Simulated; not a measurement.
# F6NaBiCs2, PBE: a self-consistent calculation at fixed positions

Program: an electronic-structure code (development build), plane waves with its own PAW datasets. The cell is strained, with displaced atoms. It was generated, and needn't be a real material.

## Input

Lengths are in Å, energies in eV and positions fractional. Keys for the starting density, mixing and convergence are left out.

```yaml
crystal:
  lattice:
    - [0.008391, 4.54639, 4.505782]
    - [4.512502, 0.02141, 4.492763]
    - [4.528354, 4.549223, 0.005557]
  atoms:
    - { symbol: F, position: [0.733835, 0.222126, 0.247259] }
    - { symbol: F, position: [0.251923, 0.742135, 0.240459] }
    - { symbol: F, position: [0.236223, 0.732529, 0.765879] }
    - { symbol: F, position: [0.743027, 0.224905, 0.775669] }
    - { symbol: F, position: [0.230061, 0.244816, 0.765086] }
    - { symbol: F, position: [0.730709, 0.763207, 0.251519] }
    - { symbol: Na, position: [0.468681, 0.481498, 0.515663] }
    - { symbol: Bi, position: [0.994779, 0.015473, 0.008792] }
    - { symbol: Cs, position: [0.246721, 0.247322, 0.274144] }
    - { symbol: Cs, position: [0.752791, 0.762085, 0.728211] }
kpoints:
  mp_grid: { grid: [4, 4, 4], shift: [0.5, 0.0, 0.0] }
magnetization:
  spin_polarized: false
scf:
  occupations: { method: fermi_dirac }
  lower_state_search: "off"
hamiltonian:
  pseudopotentials: { kind: paw }
  xc: pbe
basis:
  ecutwfc: 420
```

## Result

- Free energy: -30083.6911 eV per cell, -3008.3691 eV per atom (its zero depends on the PAW datasets)
- Energy extrapolated to zero smearing: -30083.6911 eV per cell
- Valence electrons: 84
- k-points at the start of the run: 32
- Spin: not polarised

Electrons near each atom are the smooth valence density's integral over a sphere (radii in Å: F 0.96, Na 1.40, Bi 1.40, Cs 1.40). The spheres may overlap, only waves up to 11 Å⁻¹ are summed, and the values aren't ionic charges.

| Atom | Electrons |
|---|---|
| F 1 | 6.76 |
| F 2 | 6.71 |
| F 3 | 6.69 |
| F 4 | 6.70 |
| F 5 | 6.75 |
| F 6 | 6.68 |
| Na 7 | 8.44 |
| Bi 8 | 12.88 |
| Cs 9 | 6.71 |
| Cs 10 | 6.71 |

Long-wave Fourier components of the smooth valence density, as its integral over the cell times exp(-iG·r), in electrons:

| h k l | d, Å | Re | Im |
|---|---|---|---|
| 1 1 1 | 5.229 | 6.54 | -2.59 |
| 0 0 1 | 5.220 | 4.71 | 0.04 |
| 1 0 0 | 5.216 | 3.54 | -1.21 |
| 0 1 0 | 5.196 | 6.05 | -1.73 |
| 1 0 1 | 4.537 | 20.5 | 2.60 |
| 0 1 1 | 4.516 | 20.5 | -2.68 |
| 1 1 0 | 4.497 | 19.7 | 5.23 |
| 1 1 2 | 3.209 | 10.6 | -2.95 |
| 2 1 1 | 3.200 | 9.59 | 2.14 |
| 1 -1 0 | 3.192 | 10.3 | 5.07 |
| 1 0 -1 | 3.189 | 10.2 | -0.02 |
| 0 1 -1 | 3.187 | 10.3 | 1.03 |
| 1 2 1 | 3.184 | 10.5 | -2.01 |
| 2 1 2 | 2.739 | 0.24 | -2.59 |

This state isn't known to be the ground state.
